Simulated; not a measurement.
# F6TiAg, PBE: a self-consistent calculation at fixed positions

Program: an electronic-structure code (development build), plane waves with its own PAW datasets. The cell is strained, with displaced atoms. It was generated, and needn't be a real material.

## Input

Lengths are in Å, energies in eV and positions fractional. Keys for the starting density, mixing and convergence are left out.

```yaml
crystal:
  lattice:
    - [5.400782, -0.293839, -0.075073]
    - [-2.833397, 4.69298, -0.04031]
    - [-0.031071, -3.081261, 4.937359]
  atoms:
    - { symbol: F, position: [0.559618, 0.400652, 0.7077] }
    - { symbol: F, position: [0.416839, 0.509395, 0.220274] }
    - { symbol: Ti, position: [0.509216, 0.00836, 0.485881] }
    - { symbol: F, position: [0.289994, 0.908906, 0.722237] }
    - { symbol: F, position: [0.705049, 0.093297, 0.258233] }
    - { symbol: F, position: [0.873924, 0.125224, 0.724013] }
    - { symbol: F, position: [0.110605, 0.85328, 0.280126] }
    - { symbol: Ag, position: [0.012802, 0.982429, 0.990224] }
kpoints:
  mp_grid: { grid: [4, 5, 4], shift: [0.5, 0.0, 0.5] }
magnetization:
  spin_polarized: false
scf:
  occupations: { method: fermi_dirac, width: 0.0112 }
  lower_state_search: "off"
hamiltonian:
  pseudopotentials: { kind: paw }
  xc: pbe
basis:
  ecutwfc: 420
```

## Result

- Free energy: -14942.7729 eV per cell, -1867.8466 eV per atom (its zero depends on the PAW datasets)
- Energy extrapolated to zero smearing: -14942.7701 eV per cell
- Valence electrons: 73
- k-points at the start of the run: 40
- Spin: not polarised

Electrons near each atom are the smooth valence density's integral over a sphere (radii in Å: F 0.96, Ti 1.40, Ag 1.40). The spheres may overlap, only waves up to 11 Å⁻¹ are summed, and the values aren't ionic charges.

| Atom | Electrons |
|---|---|
| F 1 | 6.71 |
| F 2 | 6.64 |
| Ti 3 | 12.24 |
| F 4 | 6.72 |
| F 5 | 6.73 |
| F 6 | 6.65 |
| F 7 | 6.66 |
| Ag 8 | 17.74 |

Long-wave Fourier components of the smooth valence density, as the integral over the cell of the density times exp(-iG·r), in electrons:

| h k l | d, Å | Re | Im |
|---|---|---|---|
| 0 0 1 | 4.881 | 2.34 | 0.00 |
| 1 -1 0 | 4.599 | 5.06 | -4.95 |
| 0 1 -1 | 4.366 | -2.44 | 0.44 |
| 1 0 0 | 4.217 | 1.00 | -1.18 |
| 1 -1 1 | 3.985 | 28.2 | 0.06 |
| 1 0 -1 | 3.898 | 23.4 | -3.22 |
| 0 1 0 | 3.802 | 29.5 | -1.57 |
| 1 -1 -1 | 2.942 | 16.2 | -0.13 |
| 0 1 -2 | 2.890 | 15.2 | -2.53 |
| 1 0 1 | 2.767 | 16.5 | -0.76 |
| 1 -2 1 | 2.735 | 6.69 | 1.27 |
| 2 -1 0 | 2.693 | 2.67 | -3.42 |
| 1 1 -1 | 2.545 | 3.33 | -1.62 |
| 1 0 -2 | 2.505 | 8.20 | -5.03 |

This state isn't known to be the ground state.
